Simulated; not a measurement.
# SmCd, PBE: a self-consistent calculation at fixed positions

Program: an electronic-structure code (development build), plane waves with its own PAW datasets. The cell matches entry 1524567 of the Crystallography Open Database, at 0.993 times its volume per atom.

## Input

Lengths are in Å, energies in eV and positions fractional. Keys for the starting density, mixing and convergence are left out.

```yaml
crystal:
  lattice:
    - [3.762602, 0.0, 0.0]
    - [0.0, 3.762602, 0.0]
    - [0.0, 0.0, 3.762602]
  atoms:
    - { symbol: Sm, position: [0.5, 0.5, 0.5] }
    - { symbol: Cd, position: [0.0, 0.0, 0.0] }
kpoints:
  mp_grid: { grid: [5, 5, 5], shift: [0.0, 0.0, 0.0] }
magnetization:
  spin_polarized: false
scf:
  occupations: { method: cold, width: 0.0171 }
  lower_state_search: "off"
hamiltonian:
  pseudopotentials: { kind: paw }
  xc: pbe
basis:
  ecutwfc: 420
```

## Result

- Free energy: -16494.6188 eV per cell, -8247.3094 eV per atom (its zero depends on the PAW datasets)
- Energy extrapolated to zero smearing: -16494.6190 eV per cell
- Valence electrons: 36
- k-points at the start of the run: 10
- Spin: not polarised

Electrons near each atom are the smooth valence density's integral over a sphere (radii in Å: Sm 1.40, Cd 1.40). The spheres may overlap, only waves up to 11 Å⁻¹ are summed, and the values aren't ionic charges.

| Atom | Electrons |
|---|---|
| Sm 1 | 13.70 |
| Cd 2 | 18.85 |

Long-wave Fourier components of the smooth valence density, as its integral over the cell times exp(-iG·r), in electrons:

| h k l | d, Å | Re | Im |
|---|---|---|---|
| 0 0 1 | 3.763 | 4.92 | 0.00 |
| 0 1 0 | 3.763 | 4.92 | 0.00 |
| 1 0 0 | 3.763 | 4.92 | 0.00 |
| 0 1 1 | 2.661 | 19.9 | 0.00 |
| 0 1 -1 | 2.661 | 19.9 | 0.00 |
| 1 0 1 | 2.661 | 19.9 | 0.00 |
| 1 0 -1 | 2.661 | 19.9 | 0.00 |
| 1 1 0 | 2.661 | 19.9 | 0.00 |
| 1 -1 0 | 2.661 | 19.9 | 0.00 |
| 1 1 1 | 2.172 | 4.11 | 0.00 |
| 1 1 -1 | 2.172 | 4.11 | 0.00 |
| 1 -1 1 | 2.172 | 4.11 | 0.00 |
| 1 -1 -1 | 2.172 | 4.11 | 0.00 |
| 0 0 2 | 1.881 | 13.1 | 0.00 |

A later search on this cell and these settings reached a state 27 meV per atom lower, so the state above isn't the ground state.
